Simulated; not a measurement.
# Pb2Rh3S2, r2SCAN: a self-consistent calculation at fixed positions

Program: an electronic-structure code (development build), plane waves with its own PAW datasets. The cell is disordered. It was generated, and needn't be a real material.

## Input

Lengths are in Å, energies in eV and positions fractional. Keys for the starting density, mixing and convergence are left out.

```yaml
crystal:
  lattice:
    - [5.339537, -0.523294, -1.028598]
    - [-0.322119, 4.82942, 0.66459]
    - [0.035264, -0.398716, 5.039041]
  atoms:
    - { symbol: Pb, position: [0.089255, 0.874273, 0.260017] }
    - { symbol: Pb, position: [0.910284, 0.623081, 0.724816] }
    - { symbol: Rh, position: [0.49226, 0.318304, 0.396508] }
    - { symbol: Rh, position: [0.435311, 0.759658, 0.711419] }
    - { symbol: Rh, position: [0.16592, 0.17463, 0.769341] }
    - { symbol: S, position: [0.034453, 0.367591, 0.171548] }
    - { symbol: S, position: [0.614238, 0.904081, 0.194902] }
kpoints:
  mp_grid: { grid: [4, 4, 4], shift: [0.5, 0.0, 0.0] }
magnetization:
  spin_polarized: false
scf:
  occupations: { method: cold, width: 0.0707 }
  lower_state_search: "off"
hamiltonian:
  pseudopotentials: { kind: paw }
  xc: r2scan
basis:
  ecutwfc: 500
```

## Result

- Free energy: -44895.3614 eV per cell, -6413.6231 eV per atom (its zero depends on the PAW datasets)
- Energy extrapolated to zero smearing: -44895.3608 eV per cell
- Valence electrons: 91
- k-points at the start of the run: 32
- Spin: not polarised

Electrons near each atom are the smooth valence density's integral over a sphere (radii in Å: Pb 1.40, Rh 1.40, S 1.32). The spheres may overlap, only waves up to 11 Å⁻¹ are summed, and the values aren't ionic charges.

| Atom | Electrons |
|---|---|
| Pb 1 | 12.33 |
| Pb 2 | 12.24 |
| Rh 3 | 16.07 |
| Rh 4 | 16.13 |
| Rh 5 | 16.18 |
| S 6 | 5.52 |
| S 7 | 5.28 |

Long-wave Fourier components of the smooth valence density, as its integral over the cell times exp(-iG·r), in electrons:

| h k l | d, Å | Re | Im |
|---|---|---|---|
| 1 0 0 | 5.294 | -0.78 | -16.9 |
| 0 0 1 | 4.977 | -11.8 | 11.3 |
| 0 1 0 | 4.800 | 1.95 | 2.86 |
| 1 0 -1 | 3.970 | 5.65 | -1.75 |
| 1 -1 0 | 3.920 | 10.1 | -10.8 |
| 0 1 1 | 3.501 | -2.91 | -0.84 |
| 0 1 -1 | 3.411 | 12.6 | 6.02 |
| 1 0 1 | 3.359 | 18.3 | 2.20 |
| 1 -1 -1 | 3.321 | 9.53 | 8.21 |
| 1 1 0 | 3.278 | -3.33 | -7.61 |
| 1 -1 1 | 2.884 | -13.1 | 9.82 |
| 1 1 -1 | 2.851 | -28.5 | 6.98 |
| 2 0 0 | 2.647 | 19.0 | -3.32 |
| 1 1 1 | 2.636 | 16.3 | -19.8 |

This state isn't known to be the ground state.
